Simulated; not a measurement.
# Pd2CeSb3, PBE0: a self-consistent calculation at fixed positions

Program: an electronic-structure code (development build), plane waves with its own PAW datasets. The cell is a known structure type with other elements put in, at an estimated volume. It was generated, and needn't be a real material.

## Input

Lengths are in Å, energies in eV and positions fractional. Keys for the starting density, mixing and convergence are left out.

```yaml
crystal:
  lattice:
    - [5.947668, 0.0, 0.0]
    - [-2.973834, 5.150836, 0.0]
    - [0.0, 0.0, 4.688259]
  atoms:
    - { symbol: Pd, position: [0.3333, 0.6667, 0.0] }
    - { symbol: Pd, position: [0.6666, 0.3333, 0.0] }
    - { symbol: Ce, position: [0.0, 0.0, 0.0] }
    - { symbol: Sb, position: [0.5, 0.0, 0.5] }
    - { symbol: Sb, position: [0.5, 0.5, 0.5] }
    - { symbol: Sb, position: [0.0, 0.5, 0.5] }
kpoints:
  mp_grid: { grid: [2, 2, 3], shift: [0, 0, 0] }
magnetization:
  spin_polarized: false
scf:
  occupations: { method: fermi_dirac }
hamiltonian:
  pseudopotentials: { kind: paw }
  xc: pbe0
basis:
  ecutwfc: 420
```

## Result

The hybrid ran on the mesh above. Its free energy and density were then corrected to a 4×4×4 mesh, by adding the change that a PBE run showed between the two meshes.

- Free energy: -39992.2216 eV per cell, -6665.3703 eV per atom (its zero depends on the PAW datasets)
- Valence electrons: 93
- Spin: not polarised

Electrons near each atom are the smooth valence density's integral over a sphere (radii in Å: Pd 1.40, Ce 1.40, Sb 1.40). The spheres may overlap, only waves up to 11 Å⁻¹ are summed, and the values aren't ionic charges.

| Atom | Electrons |
|---|---|
| Pd 1 | 17.29 |
| Pd 2 | 17.29 |
| Ce 3 | 9.12 |
| Sb 4 | 13.15 |
| Sb 5 | 13.15 |
| Sb 6 | 13.15 |

Long-wave Fourier components of the smooth valence density, as its integral over the cell times exp(-iG·r), in electrons:

| h k l | d, Å | Re | Im |
|---|---|---|---|
| 0 1 0 | 5.151 | -19.4 | 0.00 |
| 1 0 0 | 5.151 | -19.4 | 0.00 |
| 1 -1 0 | 5.151 | -19.4 | 0.00 |
| 0 0 1 | 4.688 | 2.44 | 0.00 |
| 0 1 1 | 3.467 | 2.41 | 0.00 |
| 0 1 -1 | 3.467 | 2.43 | 0.00 |
| 1 0 1 | 3.467 | 2.43 | 0.00 |
| 1 0 -1 | 3.467 | 2.43 | 0.00 |
| 1 -1 1 | 3.467 | 2.43 | 0.00 |
| 1 -1 -1 | 3.467 | 2.43 | 0.00 |
| 1 1 0 | 2.974 | 18.7 | 0.01 |
| 1 -2 0 | 2.974 | 18.7 | 0.01 |
| 2 -1 0 | 2.974 | 18.7 | 0.01 |
| 0 2 0 | 2.575 | 16.2 | 0.00 |

This state isn't known to be the ground state.
